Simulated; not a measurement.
# Pr2O4, PBE +U: a self-consistent calculation at fixed positions

Program: an electronic-structure code (development build), plane waves with its own PAW datasets. The cell is a known structure type with other elements put in, at an estimated volume. It was generated, and needn't be a real material.

## Input

Lengths are in Å, energies in eV and positions fractional. Keys for the starting density, mixing and convergence are left out.

```yaml
crystal:
  lattice:
    - [2.67612038, 2.67612038, 0.0]
    - [-2.67612038, 2.67612038, 0.0]
    - [0.0, 0.0, 5.35224077]
  atoms:
    - { symbol: Pr, position: [0.0, 0.0, 0.0], spin: 1.0 }
    - { symbol: Pr, position: [0.5, 0.5, 0.5], spin: 1.0 }
    - { symbol: O, position: [0.5, 0.0, 0.25] }
    - { symbol: O, position: [0.0, 0.5, 0.75] }
    - { symbol: O, position: [0.5, 0.0, 0.75] }
    - { symbol: O, position: [0.0, 0.5, 0.25] }
kpoints:
  mp_grid: { grid: [5, 5, 4], shift: [0.0, 0.0, 0.0] }
magnetization:
  spin_polarized: true
scf:
  occupations: { method: fermi_dirac }
hamiltonian:
  pseudopotentials: { kind: paw }
  xc: pbe
  hubbard:
    projectors: all-electron-ortho-atomic
    sites: [{ species: Pr, l: f, u_eff: 3.79 }]
basis:
  ecutwfc: 420
```

## Result

- Free energy: -16144.7497 eV per cell, -2690.7916 eV per atom (its zero depends on the PAW datasets)
- Energy extrapolated to zero smearing: -16144.7494 eV per cell
- Valence electrons: 50
- k-points at the start of the run: 51 (the crystal's symmetry wasn't imposed)
- Spin: collinear
- Total spin moment of the cell: about 2.0 μB

Electrons near each atom are the smooth valence density's integral over a sphere (radii in Å: Pr 1.40, O 0.95). The spheres may overlap, only waves up to 11 Å⁻¹ are summed, and the values aren't ionic charges. The spin moments are the program's own, from other spheres that don't overlap.

| Atom | Electrons | Spin moment, μB |
|---|---|---|
| Pr 1 | 10.54 | 1.05 |
| Pr 2 | 10.54 | 1.05 |
| O 3 | 5.72 | -0.05 |
| O 4 | 5.72 | -0.05 |
| O 5 | 5.72 | -0.05 |
| O 6 | 5.72 | -0.05 |

Long-wave Fourier components of the smooth valence density, as its integral over the cell times exp(-iG·r), in electrons:

| h k l | d, Å | Re | Im |
|---|---|---|---|
| 0 1 1 | 3.090 | 11.5 | 0.00 |
| 0 1 -1 | 3.090 | 11.5 | 0.00 |
| 1 0 1 | 3.090 | 11.5 | 0.00 |
| 1 0 -1 | 3.090 | 11.5 | 0.00 |
| 0 0 2 | 2.676 | -7.62 | 0.00 |
| 1 1 0 | 2.676 | -7.64 | 0.00 |
| 1 -1 0 | 2.676 | -7.64 | 0.00 |
| 1 1 2 | 1.892 | 14.9 | 0.00 |
| 1 1 -2 | 1.892 | 14.9 | 0.00 |
| 1 -1 2 | 1.892 | 14.9 | 0.00 |
| 1 -1 -2 | 1.892 | 14.9 | 0.00 |
| 0 2 0 | 1.892 | 15.0 | 0.00 |
| 2 0 0 | 1.892 | 15.0 | 0.00 |
| 1 2 0 | 1.692 | -0.04 | 0.00 |

This state isn't known to be the ground state. An open f shell has many self-consistent states, and a run often ends in a higher one.
